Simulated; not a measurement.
# Hf2Ge2Te8, r2SCAN: a self-consistent calculation at fixed positions

Program: an electronic-structure code (development build), plane waves with its own PAW datasets. The cell is strained, with displaced atoms. It was generated, and needn't be a real material.

## Input

Lengths are in Å, energies in eV and positions fractional. Keys for the starting density, mixing and convergence are left out.

```yaml
crystal:
  lattice:
    - [4.015322, -0.118712, 0.012726]
    - [2.245606, -8.119354, -0.076375]
    - [-0.035092, -0.113821, -11.043511]
  atoms:
    - { symbol: Hf, position: [0.643729, 0.698961, 0.780818] }
    - { symbol: Hf, position: [0.366297, 0.287891, 0.261632] }
    - { symbol: Ge, position: [0.218405, 0.55114, 0.447361] }
    - { symbol: Ge, position: [0.769235, 0.464682, 0.976171] }
    - { symbol: Te, position: [0.024622, 0.974002, 0.746842] }
    - { symbol: Te, position: [0.983393, 0.039847, 0.240362] }
    - { symbol: Te, position: [0.072778, 0.822544, 0.95399] }
    - { symbol: Te, position: [0.92813, 0.198614, 0.45373] }
    - { symbol: Te, position: [0.289856, 0.438157, 0.692195] }
    - { symbol: Te, position: [0.729816, 0.550184, 0.202066] }
    - { symbol: Te, position: [0.387842, 0.208294, 0.99214] }
    - { symbol: Te, position: [0.638129, 0.741244, 0.506116] }
kpoints:
  mp_grid: { grid: [5, 3, 2], shift: [0.5, 0.0, 0.0] }
magnetization:
  spin_polarized: false
scf:
  occupations: { method: fermi_dirac }
  lower_state_search: "off"
hamiltonian:
  pseudopotentials: { kind: paw }
  xc: r2scan
basis:
  ecutwfc: 500
```

## Result

- Free energy: -96035.5904 eV per cell, -8002.9659 eV per atom (its zero depends on the PAW datasets)
- Energy extrapolated to zero smearing: -96035.5867 eV per cell
- Valence electrons: 208
- k-points at the start of the run: 16
- Spin: not polarised

Electrons near each atom are the smooth valence density's integral over a sphere (radii in Å: Hf 1.40, Ge 1.40, Te 1.40). The spheres may overlap, only waves up to 11 Å⁻¹ are summed, and the values aren't ionic charges.

| Atom | Electrons |
|---|---|
| Hf 1 | 23.81 |
| Hf 2 | 23.88 |
| Ge 3 | 12.86 |
| Ge 4 | 12.74 |
| Te 5 | 14.19 |
| Te 6 | 14.20 |
| Te 7 | 14.21 |
| Te 8 | 14.11 |
| Te 9 | 14.12 |
| Te 10 | 14.22 |
| Te 11 | 14.08 |
| Te 12 | 14.20 |

Long-wave Fourier components of the smooth valence density, as the integral over the cell of the density times exp(-iG·r), in electrons:

| h k l | d, Å | Re | Im |
|---|---|---|---|
| 0 0 1 | 11.041 | 3.28 | -1.72 |
| 0 1 0 | 8.048 | -23.4 | -1.87 |
| 0 1 1 | 6.569 | -41.3 | 1.31 |
| 0 1 -1 | 6.440 | 51.9 | -2.24 |
| 0 0 2 | 5.521 | -20.7 | 19.3 |
| 0 1 2 | 4.598 | -8.51 | 8.07 |
| 0 1 -2 | 4.509 | 1.13 | -0.94 |
| 0 2 0 | 4.024 | -14.6 | -10.1 |
| 1 1 0 | 3.946 | -1.83 | -4.27 |
| 1 0 0 | 3.838 | 0.07 | 1.87 |
| 0 2 1 | 3.806 | -5.59 | 13.0 |
| 0 2 -1 | 3.756 | 11.9 | 13.0 |
| 1 1 -1 | 3.718 | -11.8 | -4.81 |
| 1 1 1 | 3.714 | 9.48 | -3.91 |

This state isn't known to be the ground state.
